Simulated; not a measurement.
# Mn18Zn6N6, r2SCAN: a self-consistent calculation at fixed positions

Program: an electronic-structure code (development build), plane waves with its own PAW datasets. The cell is a slab in vacuum. It was generated, and needn't be a real material.

## Input

Lengths are in Å, energies in eV and positions fractional. Keys for the starting density, mixing and convergence are left out.

```yaml
crystal:
  lattice:
    - [3.882724, 0.0, 0.0]
    - [-0.025233, -3.952788, 0.0]
    - [0.0, 0.0, 38.47963523]
  atoms:
    - { symbol: Mn, position: [0.989494, 0.476646, 0.26950059] }
    - { symbol: Mn, position: [0.006353, 0.490573, 0.3743663] }
    - { symbol: Mn, position: [0.982499, 0.49541, 0.47165195] }
    - { symbol: Mn, position: [0.980775, 0.538329, 0.57611469] }
    - { symbol: Mn, position: [0.028075, 0.533677, 0.67488938] }
    - { symbol: Mn, position: [0.913053, 0.484937, 0.77767395] }
    - { symbol: Mn, position: [0.484149, 0.49159, 0.22089607] }
    - { symbol: Mn, position: [0.469137, 0.507837, 0.32228655] }
    - { symbol: Mn, position: [0.506065, 0.496348, 0.42657533] }
    - { symbol: Mn, position: [0.463327, 0.432631, 0.52251796] }
    - { symbol: Mn, position: [0.455072, 0.509798, 0.62635189] }
    - { symbol: Mn, position: [0.454368, 0.498534, 0.72445228] }
    - { symbol: Mn, position: [0.512365, 0.953858, 0.26845762] }
    - { symbol: Mn, position: [0.499457, 0.059828, 0.37834107] }
    - { symbol: Mn, position: [0.481275, 0.98224, 0.4756738] }
    - { symbol: Mn, position: [0.450046, 0.937161, 0.58056585] }
    - { symbol: Mn, position: [0.483199, 0.971743, 0.67750597] }
    - { symbol: Mn, position: [0.475875, 0.974081, 0.77910394] }
    - { symbol: Zn, position: [0.04205, 0.983754, 0.22489876] }
    - { symbol: Zn, position: [0.980812, 0.036318, 0.32688056] }
    - { symbol: Zn, position: [0.997218, 0.986039, 0.42909457] }
    - { symbol: Zn, position: [0.942778, 0.008142, 0.5257139] }
    - { symbol: Zn, position: [0.989984, 0.997942, 0.62879053] }
    - { symbol: Zn, position: [0.943562, 0.974261, 0.72966392] }
    - { symbol: "N", position: [0.456628, 0.527083, 0.27354797] }
    - { symbol: "N", position: [0.522143, 0.491905, 0.37311746] }
    - { symbol: "N", position: [0.48227, 0.509915, 0.4759108] }
    - { symbol: "N", position: [0.455913, 0.528483, 0.5717098] }
    - { symbol: "N", position: [0.452997, 0.505023, 0.67394935] }
    - { symbol: "N", position: [0.470928, 0.472549, 0.7760293] }
kpoints:
  mp_grid: { grid: [5, 5, 1], shift: [0.5, 0.5, 0.0] }
magnetization:
  spin_polarized: false
scf:
  occupations: { method: fermi_dirac }
  lower_state_search: "off"
hamiltonian:
  pseudopotentials: { kind: paw }
  xc: r2scan
efield:
  axis: 3
  dipole_correction: true
basis:
  ecutwfc: 500
```

## Result

- Free energy: -92517.9403 eV per cell, -3083.9313 eV per atom (its zero depends on the PAW datasets)
- Energy extrapolated to zero smearing: -92517.1086 eV per cell
- Valence electrons: 372
- k-points at the start of the run: 13
- Spin: not polarised

Electrons near each atom are the smooth valence density's integral over a sphere (radii in Å: Mn 1.40, Zn 1.40, N 1.02). The spheres may overlap, only waves up to 11 Å⁻¹ are summed, and the values aren't ionic charges.

| Atom | Electrons |
|---|---|
| Mn 1 | 15.01 |
| Mn 2 | 14.97 |
| Mn 3 | 15.03 |
| Mn 4 | 15.01 |
| Mn 5 | 15.47 |
| Mn 6 | 15.02 |
| Mn 7 | 14.35 |
| Mn 8 | 14.91 |
| Mn 9 | 14.96 |
| Mn 10 | 15.18 |
| Mn 11 | 15.07 |
| Mn 12 | 14.87 |
| Mn 13 | 15.19 |
| Mn 14 | 15.14 |
| Mn 15 | 15.01 |
| Mn 16 | 15.38 |
| Mn 17 | 14.99 |
| Mn 18 | 14.64 |
| Zn 19 | 11.37 |
| Zn 20 | 11.31 |
| Zn 21 | 11.50 |
| Zn 22 | 11.37 |
| Zn 23 | 11.47 |
| Zn 24 | 11.37 |
| N 25 | 5.29 |
| N 26 | 5.23 |
| N 27 | 5.28 |
| N 28 | 5.32 |
| N 29 | 5.43 |
| N 30 | 5.12 |

Long-wave Fourier components of the smooth valence density, as its integral over the cell times exp(-iG·r), in electrons:

| h k l | d, Å | Re | Im |
|---|---|---|---|
| 0 0 1 | 38.480 | -185 | 4.61 |
| 0 0 2 | 19.240 | -59.5 | 1.02 |
| 0 0 3 | 12.826 | 33.1 | -3.29 |
| 0 0 4 | 9.620 | 49.5 | 2.46 |
| 0 0 5 | 7.696 | 7.02 | -10.1 |
| 0 0 6 | 6.413 | -33.8 | 9.48 |
| 0 0 7 | 5.497 | -24.9 | 6.38 |
| 0 0 8 | 4.810 | 17.7 | -1.92 |
| 0 0 9 | 4.276 | 28.1 | -28.5 |
| 0 1 0 | 3.953 | -38.4 | 7.66 |
| 0 1 1 | 3.932 | 7.58 | -0.49 |
| 0 1 -1 | 3.932 | 30.8 | -3.79 |
| 1 0 0 | 3.883 | -37.6 | -10.3 |
| 0 1 2 | 3.872 | 22.5 | -6.72 |

This state isn't known to be the ground state.
